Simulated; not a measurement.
# B3N, a composed functional: a self-consistent calculation at fixed positions

Program: an electronic-structure code (development build), plane waves with its own PAW datasets. The cell is a crystal's, with a point defect. It was generated, and needn't be a real material.

## Input

Lengths are in Å, energies in eV and positions fractional. Keys for the starting density, mixing and convergence are left out.

```yaml
crystal:
  lattice:
    - [3.384372, -0.070086, -0.076639]
    - [-0.070086, 3.670288, -0.022583]
    - [-0.076639, -0.022583, 3.439643]
  atoms:
    - { symbol: B, position: [0.019572, 0.477112, 0.447489] }
    - { symbol: B, position: [0.48006, 0.968549, 0.457922] }
    - { symbol: B, position: [0.502775, 0.411294, 0.051267] }
    - { symbol: "N", position: [0.5146, 0.516395, 0.49927] }
kpoints:
  mp_grid: { grid: [5, 5, 5], shift: [0.0, 0.5, 0.0] }
magnetization:
  spin_polarized: false
scf:
  occupations: { method: fermi_dirac, width: 0.0913 }
  lower_state_search: "off"
hamiltonian:
  pseudopotentials: { kind: paw }
  xc: { exchange: { rpbe: 0.66, rpw86: 0.34 }, correlation: lda }
basis:
  ecutwfc: 420
```

## Result

- Free energy: -867.9606 eV per cell, -216.9902 eV per atom (its zero depends on the PAW datasets)
- Energy extrapolated to zero smearing: -867.9408 eV per cell
- Valence electrons: 14
- k-points at the start of the run: 63
- Spin: not polarised

Electrons near each atom are the smooth valence density's integral over a sphere (radii in Å: B 1.15, N 1.02). The spheres may overlap, only waves up to 11 Å⁻¹ are summed, and the values aren't ionic charges.

| Atom | Electrons |
|---|---|
| B 1 | 2.71 |
| B 2 | 2.53 |
| B 3 | 2.77 |
| N 4 | 5.18 |

Long-wave Fourier components of the smooth valence density, as its integral over the cell times exp(-iG·r), in electrons:

| h k l | d, Å | Re | Im |
|---|---|---|---|
| 0 1 0 | 3.668 | -5.04 | -0.50 |
| 0 0 1 | 3.437 | -4.97 | -1.49 |
| 1 0 0 | 3.380 | -5.00 | -0.03 |
| 1 -1 0 | 2.537 | 1.83 | -0.23 |
| 0 1 -1 | 2.526 | 2.34 | -1.19 |
| 0 1 1 | 2.490 | 1.91 | -0.58 |
| 1 0 -1 | 2.466 | 2.04 | -0.22 |
| 1 1 0 | 2.437 | 1.79 | -0.41 |
| 1 0 1 | 2.357 | 1.92 | 0.16 |
| 1 -1 -1 | 2.065 | -0.96 | -0.71 |
| 1 1 -1 | 2.029 | -1.07 | 0.69 |
| 1 -1 1 | 2.018 | -1.12 | -0.25 |
| 1 1 1 | 1.950 | -1.00 | 0.96 |
| 0 2 0 | 1.834 | 2.50 | 0.03 |

This state isn't known to be the ground state.
